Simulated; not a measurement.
# H2O4In2, r2SCAN: a self-consistent calculation at fixed positions

Program: an electronic-structure code (development build), plane waves with its own PAW datasets. The cell matches entry 1527723 of the Crystallography Open Database, at 1.018 times its volume per atom.

## Input

Lengths are in Å, energies in eV and positions fractional. Keys for the starting density, mixing and convergence are left out.

```yaml
crystal:
  lattice:
    - [5.29202479, 0.0, 0.0]
    - [0.0, 4.58776293, 0.0]
    - [0.0, 0.0, 3.28990895]
  atoms:
    - { symbol: H, position: [0.52, 0.213, 0.0] }
    - { symbol: H, position: [0.02, 0.787, 0.5] }
    - { symbol: O, position: [0.636, 0.018, 0.0] }
    - { symbol: O, position: [0.136, 0.982, 0.5] }
    - { symbol: O, position: [0.362, 0.478, 0.0] }
    - { symbol: O, position: [0.862, 0.522, 0.5] }
    - { symbol: In, position: [0.0, 0.26438, 0.0] }
    - { symbol: In, position: [0.5, 0.73562, 0.5] }
kpoints:
  mp_grid: { grid: [4, 4, 6], shift: [0.0, 0.0, 0.0] }
magnetization:
  spin_polarized: false
scf:
  occupations: { method: tetrahedron }
  lower_state_search: "off"
hamiltonian:
  pseudopotentials: { kind: paw }
  xc: r2scan
basis:
  ecutwfc: 500
```

## Result

- Free energy: -13531.9939 eV per cell, -1691.4992 eV per atom (its zero depends on the PAW datasets)
- Valence electrons: 52
- k-points at the start of the run: 36
- Spin: not polarised

Electrons near each atom are the smooth valence density's integral over a sphere (radii in Å: H 0.66, O 0.95, In 1.40). The spheres may overlap, only waves up to 11 Å⁻¹ are summed, and the values aren't ionic charges.

| Atom | Electrons |
|---|---|
| H 1 | 0.85 |
| H 2 | 0.85 |
| O 3 | 5.83 |
| O 4 | 5.83 |
| O 5 | 5.75 |
| O 6 | 5.75 |
| In 7 | 11.56 |
| In 8 | 11.56 |

Long-wave Fourier components of the smooth valence density, as its integral over the cell times exp(-iG·r), in electrons:

| h k l | d, Å | Re | Im |
|---|---|---|---|
| 0 1 0 | 4.588 | -1.49 | 0.00 |
| 1 1 0 | 3.466 | -0.03 | -14.0 |
| 1 -1 0 | 3.466 | 0.03 | 14.0 |
| 1 0 1 | 2.794 | 1.93 | 0.00 |
| 1 0 -1 | 2.794 | 1.93 | 0.00 |
| 0 1 1 | 2.674 | 0.00 | -16.5 |
| 0 1 -1 | 2.674 | 0.00 | -16.5 |
| 2 0 0 | 2.646 | 11.8 | -0.23 |
| 1 1 1 | 2.386 | -1.36 | 11.4 |
| 1 1 -1 | 2.386 | -1.36 | 11.4 |
| 1 -1 1 | 2.386 | -1.36 | 11.4 |
| 1 -1 -1 | 2.386 | -1.36 | 11.4 |
| 0 2 0 | 2.294 | 1.92 | 0.00 |
| 2 1 0 | 2.292 | -0.70 | -14.2 |

This state isn't known to be the ground state.
